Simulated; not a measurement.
# Ga2Se4Tl2, a composed functional: a self-consistent calculation at fixed positions

Program: an electronic-structure code (development build), plane waves with its own PAW datasets. The cell is a known structure type with other elements put in, at an estimated volume, with no exact symmetry. It was generated, and needn't be a real material.

## Input

Lengths are in Å, energies in eV and positions fractional. Keys for the starting density, mixing and convergence are left out.

```yaml
crystal:
  lattice:
    - [0.10404479, -0.03963563, 6.7202458]
    - [4.26557096, -4.14008942, 3.44832908]
    - [4.03145126, 4.01001451, -3.32058164]
  atoms:
    - { symbol: Ga, position: [0.762552, 0.494124, 0.507892] }
    - { symbol: Ga, position: [0.25624, 0.498831, 0.501479] }
    - { symbol: Se, position: [0.680623, 0.49561, 0.845233] }
    - { symbol: Se, position: [0.172378, 0.155193, 0.502586] }
    - { symbol: Se, position: [0.319119, 0.507314, 0.157711] }
    - { symbol: Se, position: [0.828951, 0.835845, 0.499958] }
    - { symbol: Tl, position: [0.238654, 0.009553, 0.992631] }
    - { symbol: Tl, position: [0.75856, 0.995787, 0.998159] }
kpoints:
  mp_grid: { grid: [4, 3, 3], shift: [0.0, 0.5, 0.5] }
magnetization:
  spin_polarized: false
scf:
  occupations: { method: cold, width: 0.2813 }
  lower_state_search: "off"
hamiltonian:
  pseudopotentials: { kind: paw }
  xc: { exchange: r2scan, correlation: pbesol }
basis:
  ecutwfc: 500
```

## Result

- Free energy: -52477.8650 eV per cell, -6559.7331 eV per atom (its zero depends on the PAW datasets)
- Energy extrapolated to zero smearing: -52477.8650 eV per cell
- Valence electrons: 116
- k-points at the start of the run: 19
- Spin: not polarised

Electrons near each atom are the smooth valence density's integral over a sphere (radii in Å: Ga 1.40, Se 1.40, Tl 1.40). The spheres may overlap, only waves up to 11 Å⁻¹ are summed, and the values aren't ionic charges.

| Atom | Electrons |
|---|---|
| Ga 1 | 11.78 |
| Ga 2 | 11.76 |
| Se 3 | 15.00 |
| Se 4 | 14.97 |
| Se 5 | 14.98 |
| Se 6 | 14.98 |
| Tl 7 | 11.14 |
| Tl 8 | 11.13 |

Long-wave Fourier components of the smooth valence density, as its integral over the cell times exp(-iG·r), in electrons:

| h k l | d, Å | Re | Im |
|---|---|---|---|
| 0 1 0 | 5.890 | -14.8 | -0.16 |
| 0 0 1 | 5.707 | -14.3 | 1.35 |
| 1 1 0 | 5.299 | -0.68 | -0.43 |
| 1 1 -1 | 5.201 | -0.47 | 0.43 |
| 1 0 0 | 5.144 | 3.11 | -0.08 |
| 1 0 -1 | 5.143 | 2.04 | 0.07 |
| 0 1 1 | 4.146 | 11.6 | 0.04 |
| 0 1 -1 | 4.053 | 9.45 | -0.27 |
| 2 1 -1 | 3.359 | 12.5 | 2.39 |
| 1 2 0 | 3.313 | -35.0 | -0.99 |
| 1 2 -1 | 3.265 | 33.4 | 1.34 |
| 1 1 1 | 3.233 | 35.1 | -0.23 |
| 1 -1 -1 | 3.222 | -33.8 | 0.29 |
| 1 -1 0 | 3.201 | 32.4 | -0.56 |

This state isn't known to be the ground state.
